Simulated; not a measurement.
# TiSr11S12, PBE +U: a self-consistent calculation at fixed positions

Program: an electronic-structure code (development build), plane waves with its own PAW datasets. The cell is a crystal's, with a point defect. It was generated, and needn't be a real material.

## Input

Lengths are in Å, energies in eV and positions fractional. Keys for the starting density, mixing and convergence are left out.

```yaml
crystal:
  lattice:
    - [0.0, 6.0177649, 6.0177649]
    - [6.0177649, 0.0, 6.0177649]
    - [9.02664735, 9.02664735, 0.0]
  atoms:
    - { symbol: Ti, position: [0.0, 0.0, 0.0], spin: 2.0 }
    - { symbol: Sr, position: [0.0, 0.0, 0.333333333] }
    - { symbol: Sr, position: [0.0, 0.0, 0.666666667] }
    - { symbol: Sr, position: [0.0, 0.5, 0.0] }
    - { symbol: Sr, position: [0.0, 0.5, 0.333333333] }
    - { symbol: Sr, position: [0.0, 0.5, 0.666666667] }
    - { symbol: Sr, position: [0.5, 0.0, 0.0] }
    - { symbol: Sr, position: [0.5, 0.0, 0.333333333] }
    - { symbol: Sr, position: [0.5, 0.0, 0.666666667] }
    - { symbol: Sr, position: [0.5, 0.5, 0.0] }
    - { symbol: Sr, position: [0.5, 0.5, 0.333333333] }
    - { symbol: Sr, position: [0.5, 0.5, 0.666666667] }
    - { symbol: S, position: [0.25, 0.25, 0.166666667] }
    - { symbol: S, position: [0.25, 0.25, 0.5] }
    - { symbol: S, position: [0.25, 0.25, 0.833333333] }
    - { symbol: S, position: [0.25, 0.75, 0.166666667] }
    - { symbol: S, position: [0.25, 0.75, 0.5] }
    - { symbol: S, position: [0.25, 0.75, 0.833333333] }
    - { symbol: S, position: [0.75, 0.25, 0.166666667] }
    - { symbol: S, position: [0.75, 0.25, 0.5] }
    - { symbol: S, position: [0.75, 0.25, 0.833333333] }
    - { symbol: S, position: [0.75, 0.75, 0.166666667] }
    - { symbol: S, position: [0.75, 0.75, 0.5] }
    - { symbol: S, position: [0.75, 0.75, 0.833333333] }
kpoints:
  mp_grid: { grid: [3, 3, 2], shift: [0.0, 0.0, 0.5] }
magnetization:
  spin_polarized: true
scf:
  occupations: { method: gaussian, width: 0.0208 }
hamiltonian:
  pseudopotentials: { kind: paw }
  xc: pbe
  hubbard:
    projectors: all-electron-ortho-atomic
    sites: [{ species: Ti, l: d, u_eff: 6.54 }]
basis:
  ecutwfc: 420
```

## Result

- Free energy: -52357.4760 eV per cell, -2181.5615 eV per atom (its zero depends on the PAW datasets)
- Energy extrapolated to zero smearing: -52357.4760 eV per cell
- Valence electrons: 194
- k-points at the start of the run: 6
- Spin: collinear
- Total spin moment of the cell: about 2.0 μB

Electrons near each atom are the smooth valence density's integral over a sphere (radii in Å: Ti 1.40, Sr 1.40, S 1.32). The spheres may overlap, only waves up to 11 Å⁻¹ are summed, and the values aren't ionic charges. The spin moments are the program's own, from other spheres that don't overlap.

| Atom | Electrons | Spin moment, μB |
|---|---|---|
| Ti 1 | 10.24 | 1.77 |
| Sr 2 | 8.04 | 0.00 |
| Sr 3 | 8.04 | 0.00 |
| Sr 4 | 8.04 | 0.00 |
| Sr 5 | 8.04 | 0.00 |
| Sr 6 | 8.04 | 0.00 |
| Sr 7 | 8.04 | 0.00 |
| Sr 8 | 8.04 | 0.00 |
| Sr 9 | 8.04 | 0.00 |
| Sr 10 | 8.04 | 0.00 |
| Sr 11 | 8.04 | 0.00 |
| Sr 12 | 8.04 | 0.00 |
| S 13 | 5.37 | 0.00 |
| S 14 | 5.37 | 0.00 |
| S 15 | 5.35 | -0.01 |
| S 16 | 5.35 | -0.01 |
| S 17 | 5.37 | 0.00 |
| S 18 | 5.35 | -0.01 |
| S 19 | 5.35 | -0.01 |
| S 20 | 5.37 | 0.00 |
| S 21 | 5.35 | -0.01 |
| S 22 | 5.35 | -0.01 |
| S 23 | 5.37 | 0.00 |
| S 24 | 5.37 | 0.00 |

Eigenvalues of the Hubbard occupation matrices (spin up; spin down):

- Ti 1 3d: 0.02 0.07 0.07 1.00 1.00; 0.01 0.01 0.01 0.06 0.06

Long-wave Fourier components of the smooth valence density, as its integral over the cell times exp(-iG·r), in electrons:

| h k l | d, Å | Re | Im |
|---|---|---|---|
| 0 0 1 | 10.423 | 2.13 | 0.00 |
| 1 1 1 | 7.370 | 2.24 | 0.00 |
| 0 1 0 | 6.949 | 2.26 | 0.00 |
| 0 1 1 | 6.949 | 2.23 | 0.00 |
| 1 0 0 | 6.949 | 2.26 | 0.00 |
| 1 0 1 | 6.949 | 2.23 | 0.00 |
| 1 1 0 | 6.018 | 2.26 | 0.00 |
| 1 1 2 | 6.018 | 2.33 | 0.00 |
| 0 0 2 | 5.212 | 2.38 | 0.00 |
| 0 1 2 | 5.056 | 2.34 | 0.00 |
| 0 1 -1 | 5.056 | 2.37 | 0.00 |
| 1 0 2 | 5.056 | 2.34 | 0.00 |
| 1 0 -1 | 5.056 | 2.37 | 0.00 |
| 1 1 3 | 4.255 | 2.47 | 0.00 |

This state isn't known to be the ground state.
